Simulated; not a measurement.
# SrN, PBE: a self-consistent calculation at fixed positions

Program: an electronic-structure code (development build), plane waves with its own PAW datasets. The system is an isolated atom, molecule or cluster in a periodic box.

## Input

Lengths are in Å, energies in eV and positions fractional. Keys for the starting density, mixing and convergence are left out.

```yaml
crystal:
  lattice:
    - [9.081671, 0.0, 0.0]
    - [0.0, 8.719341, 0.0]
    - [0.0, 0.0, 10.875713]
  atoms:
    - { symbol: Sr, position: [0.865468, 0.103919, 0.364529] }
    - { symbol: "N", position: [0.083106, 0.951483, 0.542659] }
kpoints:
  mp_grid: { grid: [1, 1, 1], shift: [0.0, 0.0, 0.0] }
magnetization:
  spin_polarized: false
scf:
  occupations: { method: fermi_dirac }
  lower_state_search: "off"
hamiltonian:
  pseudopotentials: { kind: paw }
  xc: pbe
basis:
  ecutwfc: 420
```

## Result

- Free energy: -3921.2838 eV per cell, -1960.6419 eV per atom (its zero depends on the PAW datasets)
- Energy extrapolated to zero smearing: -3921.1043 eV per cell
- Valence electrons: 15
- k-points at the start of the run: 1
- Spin: not polarised

Electrons near each atom are the smooth valence density's integral over a sphere (radii in Å: Sr 1.40, N 1.02). The spheres may overlap, only waves up to 11 Å⁻¹ are summed, and the values aren't ionic charges.

| Atom | Electrons |
|---|---|
| Sr 1 | 7.88 |
| N 2 | 4.18 |

Long-wave Fourier components of the smooth valence density, as its integral over the cell times exp(-iG·r), in electrons:

| h k l | d, Å | Re | Im |
|---|---|---|---|
| 0 0 1 | 10.876 | -10.9 | -5.18 |
| 1 0 0 | 9.082 | 10.2 | 3.72 |
| 0 1 0 | 8.719 | 11.6 | -3.54 |
| 1 0 1 | 6.971 | -2.57 | -4.24 |
| 1 0 -1 | 6.971 | -12.8 | 1.32 |
| 0 1 1 | 6.803 | -12.7 | -1.76 |
| 0 1 -1 | 6.803 | -4.72 | 5.12 |
| 1 1 0 | 6.290 | 12.3 | 0.42 |
| 1 -1 0 | 6.290 | 3.90 | 3.99 |
| 1 1 1 | 5.445 | -7.78 | -4.10 |
| 1 1 -1 | 5.445 | -10.4 | 4.23 |
| 1 -1 1 | 5.445 | 2.74 | -0.90 |
| 1 -1 -1 | 5.445 | -9.76 | -1.90 |
| 0 0 2 | 5.438 | 3.06 | 4.80 |

This state isn't known to be the ground state.
